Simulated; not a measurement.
# OsO2K2Cl4, r2SCAN: a self-consistent calculation at fixed positions

Program: an electronic-structure code (development build), plane waves with its own PAW datasets. The cell is strained, with displaced atoms. It was generated, and needn't be a real material.

## Input

Lengths are in Å, energies in eV and positions fractional. Keys for the starting density, mixing and convergence are left out.

```yaml
crystal:
  lattice:
    - [-3.47713, 3.4766, 4.345425]
    - [3.476745, -3.470334, 4.340113]
    - [3.470061, 3.463266, -4.34042]
  atoms:
    - { symbol: Os, position: [0.984727, 0.989274, 0.995045] }
    - { symbol: O, position: [0.199045, 0.156087, 0.974434] }
    - { symbol: O, position: [0.795922, 0.798066, 0.002967] }
    - { symbol: K, position: [0.755944, 0.246157, 0.492004] }
    - { symbol: K, position: [0.239344, 0.7662, 0.485949] }
    - { symbol: Cl, position: [0.198333, 0.228044, 0.468929] }
    - { symbol: Cl, position: [0.221091, 0.759209, 0.994747] }
    - { symbol: Cl, position: [0.743897, 0.749947, 0.506513] }
    - { symbol: Cl, position: [0.785132, 0.225141, 0.978251] }
kpoints:
  mp_grid: { grid: [4, 4, 4], shift: [0.0, 0.5, 0.5] }
magnetization:
  spin_polarized: false
scf:
  occupations: { method: fermi_dirac }
  lower_state_search: "off"
hamiltonian:
  pseudopotentials: { kind: paw }
  xc: r2scan
basis:
  ecutwfc: 500
```

## Result

- Free energy: -19961.1093 eV per cell, -2217.9010 eV per atom (its zero depends on the PAW datasets)
- Energy extrapolated to zero smearing: -19961.1092 eV per cell
- Valence electrons: 74
- k-points at the start of the run: 32
- Spin: not polarised

Electrons near each atom are the smooth valence density's integral over a sphere (radii in Å: Os 1.40, O 0.95, K 1.40, Cl 1.28). The spheres may overlap, only waves up to 11 Å⁻¹ are summed, and the values aren't ionic charges.

| Atom | Electrons |
|---|---|
| Os 1 | 16.27 |
| O 2 | 5.68 |
| O 3 | 5.77 |
| K 4 | 7.81 |
| K 5 | 7.81 |
| Cl 6 | 6.31 |
| Cl 7 | 6.36 |
| Cl 8 | 6.27 |
| Cl 9 | 6.45 |

Long-wave Fourier components of the smooth valence density, as the integral over the cell of the density times exp(-iG·r), in electrons:

| h k l | d, Å | Re | Im |
|---|---|---|---|
| 1 0 0 | 5.426 | 20.8 | 1.49 |
| 1 0 -1 | 5.425 | 17.3 | 0.31 |
| 0 1 0 | 5.425 | 20.5 | 1.65 |
| 0 1 -1 | 5.418 | 16.7 | 0.83 |
| 1 -1 0 | 4.915 | 9.81 | 0.17 |
| 0 0 1 | 4.905 | 9.47 | 0.28 |
| 1 1 -1 | 4.343 | 10.4 | 3.22 |
| 1 -1 -1 | 3.473 | 14.3 | -1.17 |
| 1 -1 1 | 3.470 | 14.5 | -0.27 |
| 2 0 -1 | 3.256 | 12.5 | 4.46 |
| 1 1 0 | 3.253 | 13.8 | -1.48 |
| 0 2 -1 | 3.253 | 13.7 | -1.64 |
| 1 1 -2 | 3.250 | 12.0 | -2.72 |
| 2 -1 -1 | 2.928 | 6.38 | 1.26 |

This state isn't known to be the ground state.
